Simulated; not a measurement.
# Cr4S8Zn2, r2SCAN: a self-consistent calculation at fixed positions

Program: an electronic-structure code (development build), plane waves with its own PAW datasets. The cell is a known structure type with other elements put in, then strained and with its atoms displaced. It was generated, and needn't be a real material. It carries a charge of +1 e.

## Input

Lengths are in Å, energies in eV and positions fractional. Keys for the starting density, mixing and convergence are left out.

```yaml
crystal:
  lattice:
    - [-0.00862, 5.055398, 5.027136]
    - [4.97355, 0.007833, 5.010683]
    - [4.967258, 5.032653, 0.014125]
  atoms:
    - { symbol: Cr, position: [0.632935, 0.620485, 0.612216] }
    - { symbol: Cr, position: [0.105369, 0.635204, 0.612266] }
    - { symbol: Cr, position: [0.634015, 0.626878, 0.129101] }
    - { symbol: Cr, position: [0.609196, 0.148286, 0.638155] }
    - { symbol: S, position: [0.403709, 0.376788, 0.352429] }
    - { symbol: S, position: [0.404577, 0.896196, 0.83171] }
    - { symbol: S, position: [0.357424, 0.432735, 0.84134] }
    - { symbol: S, position: [0.852868, 0.461399, 0.834348] }
    - { symbol: S, position: [0.787625, 0.418543, 0.381123] }
    - { symbol: S, position: [0.881575, 0.846473, 0.869319] }
    - { symbol: S, position: [0.35803, 0.852505, 0.4221] }
    - { symbol: S, position: [0.876936, 0.813392, 0.437193] }
    - { symbol: Zn, position: [0.032841, 0.986544, 0.991718] }
    - { symbol: Zn, position: [0.274783, 0.250792, 0.226812] }
kpoints:
  mp_grid: { grid: [3, 3, 3], shift: [0.0, 0.5, 0.5] }
magnetization:
  spin_polarized: false
scf:
  occupations: { method: fermi_dirac, width: 0.0541 }
  lower_state_search: "off"
hamiltonian:
  pseudopotentials: { kind: paw }
  xc: r2scan
total_charge: 1
basis:
  ecutwfc: 500
```

## Result

- Free energy: -27440.9932 eV per cell, -1960.0709 eV per atom (its zero depends on the PAW datasets)
- Energy extrapolated to zero smearing: -27440.9084 eV per cell
- Valence electrons: 127
- k-points at the start of the run: 14
- Spin: not polarised

Electrons near each atom are the smooth valence density's integral over a sphere (radii in Å: Cr 1.40, S 1.32, Zn 1.40). The spheres may overlap, only waves up to 11 Å⁻¹ are summed, and the values aren't ionic charges.

| Atom | Electrons |
|---|---|
| Cr 1 | 13.84 |
| Cr 2 | 13.93 |
| Cr 3 | 13.60 |
| Cr 4 | 13.28 |
| S 5 | 5.39 |
| S 6 | 5.45 |
| S 7 | 5.45 |
| S 8 | 5.56 |
| S 9 | 5.67 |
| S 10 | 5.40 |
| S 11 | 5.39 |
| S 12 | 5.61 |
| Zn 13 | 11.21 |
| Zn 14 | 11.40 |

Long-wave Fourier components of the smooth valence density, as the integral over the cell of the density times exp(-iG·r), in electrons:

| h k l | d, Å | Re | Im |
|---|---|---|---|
| 1 0 0 | 5.802 | -10.5 | 7.96 |
| 1 1 1 | 5.788 | -9.52 | -8.14 |
| 0 1 0 | 5.777 | -13.1 | 13.2 |
| 0 0 1 | 5.767 | -10.4 | 11.1 |
| 1 0 1 | 5.040 | 0.57 | -0.96 |
| 1 1 0 | 5.012 | -2.30 | 0.69 |
| 0 1 1 | 4.975 | 1.17 | -0.43 |
| 2 1 1 | 3.565 | 19.0 | -9.73 |
| 1 -1 0 | 3.546 | 19.2 | -15.2 |
| 0 1 -1 | 3.543 | 20.3 | -4.27 |
| 1 1 2 | 3.535 | 17.7 | 1.30 |
| 1 0 -1 | 3.531 | 17.8 | -6.33 |
| 1 2 1 | 3.530 | 18.9 | 1.61 |
| 2 0 1 | 3.042 | 16.6 | 21.7 |

This state isn't known to be the ground state. Spin polarisation was switched off, and a magnetic state may lie much lower.
